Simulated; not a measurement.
# Zn4SiLa, a composed functional: a self-consistent calculation at fixed positions

Program: an electronic-structure code (development build), plane waves with its own PAW datasets. The cell is a crystal's, with a point defect. It was generated, and needn't be a real material.

## Input

Lengths are in Å, energies in eV and positions fractional. Keys for the starting density, mixing and convergence are left out.

```yaml
crystal:
  lattice:
    - [2.477555, 4.704804, 0.011559]
    - [-2.688344, 4.826503, 0.086501]
    - [-0.058352, 0.044081, 4.224856]
  atoms:
    - { symbol: Zn, position: [0.314429, 0.333084, 0.979861] }
    - { symbol: Si, position: [0.679499, 0.677186, 0.979342] }
    - { symbol: La, position: [0.965785, 0.001545, 0.984976] }
    - { symbol: Zn, position: [0.508188, 0.507726, 0.44775] }
    - { symbol: Zn, position: [0.515602, 0.981621, 0.479947] }
    - { symbol: Zn, position: [0.030876, 0.494156, 0.511691] }
kpoints:
  mp_grid: { grid: [4, 4, 4], shift: [0.0, 0.0, 0.0] }
magnetization:
  spin_polarized: false
scf:
  occupations: { method: fermi_dirac }
  lower_state_search: "off"
hamiltonian:
  pseudopotentials: { kind: paw }
  xc: { exchange: r2scan, correlation: pbesol }
basis:
  ecutwfc: 500
```

## Result

- Free energy: -20239.4479 eV per cell, -3373.2413 eV per atom (its zero depends on the PAW datasets)
- Energy extrapolated to zero smearing: -20239.4013 eV per cell
- Valence electrons: 63
- k-points at the start of the run: 36
- Spin: not polarised

Electrons near each atom are the smooth valence density's integral over a sphere (radii in Å: Zn 1.40, Si 1.40, La 1.40). The spheres may overlap, only waves up to 11 Å⁻¹ are summed, and the values aren't ionic charges.

| Atom | Electrons |
|---|---|
| Zn 1 | 11.51 |
| Si 2 | 3.46 |
| La 3 | 8.28 |
| Zn 4 | 11.40 |
| Zn 5 | 11.52 |
| Zn 6 | 11.58 |

Long-wave Fourier components of the smooth valence density, as its integral over the cell times exp(-iG·r), in electrons:

| h k l | d, Å | Re | Im |
|---|---|---|---|
| 1 1 0 | 4.761 | -10.9 | 8.14 |
| 0 1 0 | 4.625 | -9.44 | -5.42 |
| 1 0 0 | 4.454 | -8.61 | -6.13 |
| 0 0 1 | 4.223 | -10.8 | -1.58 |
| 1 1 1 | 3.191 | 6.09 | 3.71 |
| 0 1 1 | 3.174 | 8.88 | -6.58 |
| 1 1 -1 | 3.129 | 8.40 | 9.09 |
| 1 0 -1 | 3.087 | 7.20 | -9.78 |
| 0 1 -1 | 3.067 | 6.43 | -8.21 |
| 1 0 1 | 3.042 | 9.39 | -1.09 |
| 1 2 0 | 2.760 | 4.05 | 0.61 |
| 2 1 0 | 2.651 | 3.74 | 6.21 |
| 1 -1 0 | 2.580 | 3.77 | 4.94 |
| 2 2 0 | 2.381 | 21.4 | -9.25 |

This state isn't known to be the ground state.
